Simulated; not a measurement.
# Cu2Co2As2F2, a composed functional: a self-consistent calculation at fixed positions

Program: an electronic-structure code (development build), plane waves with its own PAW datasets. The cell is a known structure type with other elements put in, then strained and with its atoms displaced. It was generated, and needn't be a real material.

## Input

Lengths are in Å, energies in eV and positions fractional. Keys for the starting density, mixing and convergence are left out.

```yaml
crystal:
  lattice:
    - [3.693106, 0.012089, 0.011317]
    - [0.012089, 3.712587, -0.013302]
    - [0.023593, -0.027731, 7.782126]
  atoms:
    - { symbol: Cu, position: [0.262412, 0.263297, 0.136401] }
    - { symbol: Cu, position: [0.750822, 0.70211, 0.838505] }
    - { symbol: Co, position: [0.763773, 0.226849, 0.476724] }
    - { symbol: Co, position: [0.249646, 0.736799, 0.485591] }
    - { symbol: As, position: [0.257062, 0.251381, 0.654838] }
    - { symbol: As, position: [0.80223, 0.704353, 0.340079] }
    - { symbol: F, position: [0.785666, 0.240047, 0.007115] }
    - { symbol: F, position: [0.261097, 0.780405, 0.980812] }
kpoints:
  mp_grid: { grid: [5, 5, 3], shift: [0.5, 0.0, 0.5] }
magnetization:
  spin_polarized: false
scf:
  occupations: { method: gaussian, width: 0.0112 }
  lower_state_search: "off"
hamiltonian:
  pseudopotentials: { kind: paw }
  xc: { exchange: r2scan, correlation: pbesol }
basis:
  ecutwfc: 500
```

## Result

- Free energy: -34904.1047 eV per cell, -4363.0131 eV per atom (its zero depends on the PAW datasets)
- Energy extrapolated to zero smearing: -34904.1046 eV per cell
- Valence electrons: 116
- k-points at the start of the run: 38
- Spin: not polarised

Electrons near each atom are the smooth valence density's integral over a sphere (radii in Å: Cu 1.40, Co 1.39, As 1.40, F 0.96). The spheres may overlap, only waves up to 11 Å⁻¹ are summed, and the values aren't ionic charges.

| Atom | Electrons |
|---|---|
| Cu 1 | 18.25 |
| Cu 2 | 18.11 |
| Co 3 | 17.51 |
| Co 4 | 17.58 |
| As 5 | 14.42 |
| As 6 | 15.01 |
| F 7 | 6.76 |
| F 8 | 6.75 |

Long-wave Fourier components of the smooth valence density, as its integral over the cell times exp(-iG·r), in electrons:

| h k l | d, Å | Re | Im |
|---|---|---|---|
| 0 0 1 | 7.782 | -12.5 | -1.85 |
| 0 0 2 | 3.891 | 20.8 | 5.74 |
| 0 1 0 | 3.712 | -6.94 | -1.13 |
| 1 0 0 | 3.693 | 4.18 | -0.75 |
| 0 1 -1 | 3.360 | 7.04 | -1.60 |
| 1 0 1 | 3.344 | -7.92 | -3.92 |
| 0 1 1 | 3.341 | -8.77 | -2.50 |
| 1 0 -1 | 3.329 | 2.65 | 1.36 |
| 0 1 -2 | 2.696 | 47.8 | 0.26 |
| 1 0 2 | 2.687 | -41.4 | -0.47 |
| 0 1 2 | 2.676 | -37.4 | -8.36 |
| 1 0 -2 | 2.670 | 42.9 | -9.14 |
| 1 1 0 | 2.627 | -11.5 | -1.34 |
| 1 -1 0 | 2.610 | 10.2 | -5.19 |

This state isn't known to be the ground state.
